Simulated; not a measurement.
# O3Pu2, HSE06: a self-consistent calculation at fixed positions

Program: an electronic-structure code (development build), plane waves with its own PAW datasets. The cell matches entry 1530380 of the Crystallography Open Database, at 1.022 times its volume per atom.

## Input

Lengths are in Å, energies in eV and positions fractional. Keys for the starting density, mixing and convergence are left out.

```yaml
crystal:
  lattice:
    - [1.933056, 3.348149, 0.0]
    - [-1.933056, 3.348149, 0.0]
    - [0.0, 0.0, 5.961192]
  atoms:
    - { symbol: O, position: [0.0, 0.0, 0.0] }
    - { symbol: O, position: [0.3333, 0.3334, 0.6488] }
    - { symbol: O, position: [0.6667, 0.6666, 0.3512] }
    - { symbol: Pu, position: [0.3333, 0.3334, 0.2422], spin: 5.0 }
    - { symbol: Pu, position: [0.6667, 0.6666, 0.7578], spin: 5.0 }
kpoints:
  mp_grid: { grid: [5, 5, 3], shift: [0, 0, 0] }
magnetization:
  spin_polarized: true
scf:
  occupations: { method: gaussian, width: 0.0163 }
hamiltonian:
  pseudopotentials: { kind: paw }
  xc: hse06
basis:
  ecutwfc: 420
```

## Result

- Free energy: -31850.4462 eV per cell, -6370.0892 eV per atom (its zero depends on the PAW datasets)
- Energy extrapolated to zero smearing: -31850.4462 eV per cell
- Valence electrons: 50
- k-points at the start of the run: 24
- Spin: collinear
- Total spin moment of the cell: about 10.0 μB

Electrons near each atom are the smooth valence density's integral over a sphere (radii in Å: O 0.95, Pu 1.40). The spheres may overlap, only waves up to 11 Å⁻¹ are summed, and the values aren't ionic charges. The spin moments are the program's own, from other spheres that don't overlap.

| Atom | Electrons | Spin moment, μB |
|---|---|---|
| O 1 | 5.64 | -0.04 |
| O 2 | 5.77 | -0.03 |
| O 3 | 5.77 | -0.03 |
| Pu 4 | 13.25 | 4.38 |
| Pu 5 | 13.25 | 4.38 |

Long-wave Fourier components of the smooth valence density, as the integral over the cell of the density times exp(-iG·r), in electrons:

| h k l | d, Å | Re | Im |
|---|---|---|---|
| 0 0 1 | 5.961 | 0.20 | 0.00 |
| 0 1 0 | 3.348 | -8.57 | 0.00 |
| 1 0 0 | 3.348 | -8.56 | -0.01 |
| 1 1 0 | 3.348 | -8.56 | -0.01 |
| 0 0 2 | 2.981 | -13.0 | 0.00 |
| 0 1 1 | 2.919 | 0.59 | 0.00 |
| 0 1 -1 | 2.919 | 13.1 | 0.00 |
| 1 0 1 | 2.919 | 0.59 | -0.02 |
| 1 0 -1 | 2.919 | 13.1 | -0.02 |
| 1 1 1 | 2.919 | 13.1 | -0.02 |
| 1 1 -1 | 2.919 | 0.59 | -0.02 |
| 0 1 2 | 2.226 | 2.47 | 0.00 |
| 0 1 -2 | 2.226 | 15.7 | 0.00 |
| 1 0 2 | 2.226 | 2.46 | -0.01 |

This state isn't known to be the ground state. An open f shell has many self-consistent states, and a run often ends in a higher one.
